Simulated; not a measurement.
# Sn2Nb2Rh2, HSE06: a self-consistent calculation at fixed positions

Program: an electronic-structure code (development build), plane waves with its own PAW datasets. The cell is strained, with displaced atoms. It was generated, and needn't be a real material.

## Input

Lengths are in Å, energies in eV and positions fractional. Keys for the starting density, mixing and convergence are left out.

```yaml
crystal:
  lattice:
    - [-3.048666, 6.19186, 3.31573]
    - [3.063096, 0.106566, 3.117028]
    - [3.083365, 3.070131, 0.086297]
  atoms:
    - { symbol: Sn, position: [0.131241, 0.406177, 0.252947], spin: 0.0 }
    - { symbol: Sn, position: [0.653478, 0.895483, 0.199545], spin: 0.0 }
    - { symbol: Nb, position: [0.052889, 0.066925, 0.922097], spin: 1.0 }
    - { symbol: Nb, position: [0.489397, 0.448331, 0.026355], spin: 1.0 }
    - { symbol: Rh, position: [0.246568, 0.789353, 0.491709], spin: 1.0 }
    - { symbol: Rh, position: [0.730416, 0.190163, 0.472481], spin: 1.0 }
kpoints:
  mp_grid: { grid: [2, 3, 3], shift: [0, 0, 0] }
magnetization:
  spin_polarized: true
scf:
  occupations: { method: fermi_dirac }
hamiltonian:
  pseudopotentials: { kind: paw }
  xc: hse06
basis:
  ecutwfc: 420
```

## Result

The hybrid ran on the mesh above. Its free energy and density were then corrected to a 3×5×5 mesh, by adding the change that a PBE run showed between the two meshes.

- Free energy: -33971.2109 eV per cell, -5661.8685 eV per atom (its zero depends on the PAW datasets)
- Valence electrons: 88
- k-points at the start of the run: 10
- Spin: collinear
- Total spin moment of the cell: about 0.1 μB

Electrons near each atom are the smooth valence density's integral over a sphere (radii in Å: Sn 1.40, Nb 1.40, Rh 1.40). The spheres may overlap, only waves up to 11 Å⁻¹ are summed, and the values aren't ionic charges. The spin moments are the program's own, from other spheres that don't overlap.

| Atom | Electrons | Spin moment, μB |
|---|---|---|
| Sn 1 | 13.05 | 0.01 |
| Sn 2 | 12.82 | 0.00 |
| Nb 3 | 11.44 | 0.38 |
| Nb 4 | 11.24 | -0.29 |
| Rh 5 | 16.46 | 0.11 |
| Rh 6 | 16.43 | -0.15 |

Long-wave Fourier components of the smooth valence density, as the integral over the cell of the density times exp(-iG·r), in electrons:

| h k l | d, Å | Re | Im |
|---|---|---|---|
| 1 0 0 | 7.247 | -0.81 | -3.49 |
| 0 1 1 | 3.730 | -6.18 | 0.38 |
| 0 1 0 | 3.680 | 7.04 | -4.98 |
| 1 0 1 | 3.642 | 1.26 | 3.87 |
| 1 1 1 | 3.635 | -3.83 | 12.7 |
| 2 0 0 | 3.624 | -14.0 | -25.8 |
| 0 0 1 | 3.503 | -6.68 | -18.2 |
| 1 -1 0 | 3.472 | -8.97 | 16.6 |
| 1 1 0 | 3.119 | 15.7 | 5.30 |
| 1 -1 -1 | 3.070 | 17.7 | -4.02 |
| 2 0 1 | 3.052 | 17.7 | 5.23 |
| 2 1 1 | 2.917 | 8.86 | -3.32 |
| 1 0 -1 | 2.821 | -3.92 | -2.92 |
| 2 -1 0 | 2.772 | -5.81 | 1.27 |

This state isn't known to be the ground state. The atoms' spin moments are those before the correction to the finer mesh.
